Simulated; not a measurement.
# Pb2C2Mg, r2SCAN: a self-consistent calculation at fixed positions

Program: an electronic-structure code (development build), plane waves with its own PAW datasets. The cell is a known structure type with other elements put in, then strained and with its atoms displaced. It was generated, and needn't be a real material.

## Input

Lengths are in Å, energies in eV and positions fractional. Keys for the starting density, mixing and convergence are left out.

```yaml
crystal:
  lattice:
    - [3.959502, -0.00084, 0.003313]
    - [-1.980478, 3.418156, -0.007611]
    - [0.005707, -0.011844, 6.814053]
  atoms:
    - { symbol: Pb, position: [0.351542, 0.660132, 0.372132] }
    - { symbol: Pb, position: [0.735515, 0.416353, 0.658604] }
    - { symbol: C, position: [0.341465, 0.680791, 0.737392] }
    - { symbol: C, position: [0.641636, 0.302623, 0.26089] }
    - { symbol: Mg, position: [0.025076, 0.120621, 0.022771] }
kpoints:
  mp_grid: { grid: [5, 5, 3], shift: [0.0, 0.0, 0.0] }
magnetization:
  spin_polarized: false
scf:
  occupations: { method: fermi_dirac }
  lower_state_search: "off"
hamiltonian:
  pseudopotentials: { kind: paw }
  xc: r2scan
basis:
  ecutwfc: 500
```

## Result

- Free energy: -26263.2208 eV per cell, -5252.6442 eV per atom (its zero depends on the PAW datasets)
- Energy extrapolated to zero smearing: -26263.1796 eV per cell
- Valence electrons: 46
- k-points at the start of the run: 38
- Spin: not polarised

Electrons near each atom are the smooth valence density's integral over a sphere (radii in Å: Pb 1.40, C 1.06, Mg 1.40). The spheres may overlap, only waves up to 11 Å⁻¹ are summed, and the values aren't ionic charges.

| Atom | Electrons |
|---|---|
| Pb 1 | 12.24 |
| Pb 2 | 12.28 |
| C 3 | 3.57 |
| C 4 | 3.48 |
| Mg 5 | 8.65 |

Long-wave Fourier components of the smooth valence density, as its integral over the cell times exp(-iG·r), in electrons:

| h k l | d, Å | Re | Im |
|---|---|---|---|
| 0 0 1 | 6.814 | -6.57 | 0.14 |
| 1 -1 0 | 3.427 | -3.47 | 4.43 |
| 1 0 0 | 3.426 | -1.75 | 0.27 |
| 0 1 0 | 3.418 | -8.52 | -2.38 |
| 0 0 2 | 3.407 | -2.05 | -1.44 |
| 1 -1 1 | 3.065 | 17.0 | 1.22 |
| 1 0 -1 | 3.061 | 17.7 | -2.78 |
| 1 0 1 | 3.060 | 3.64 | 0.92 |
| 0 1 -1 | 3.059 | 9.00 | -3.70 |
| 1 -1 -1 | 3.058 | 2.24 | 4.33 |
| 0 1 1 | 3.051 | 14.3 | -10.8 |
| 1 -1 2 | 2.420 | -0.93 | 4.07 |
| 0 1 -2 | 2.417 | 16.2 | -3.31 |
| 1 0 -2 | 2.416 | -0.96 | 1.72 |

This state isn't known to be the ground state.
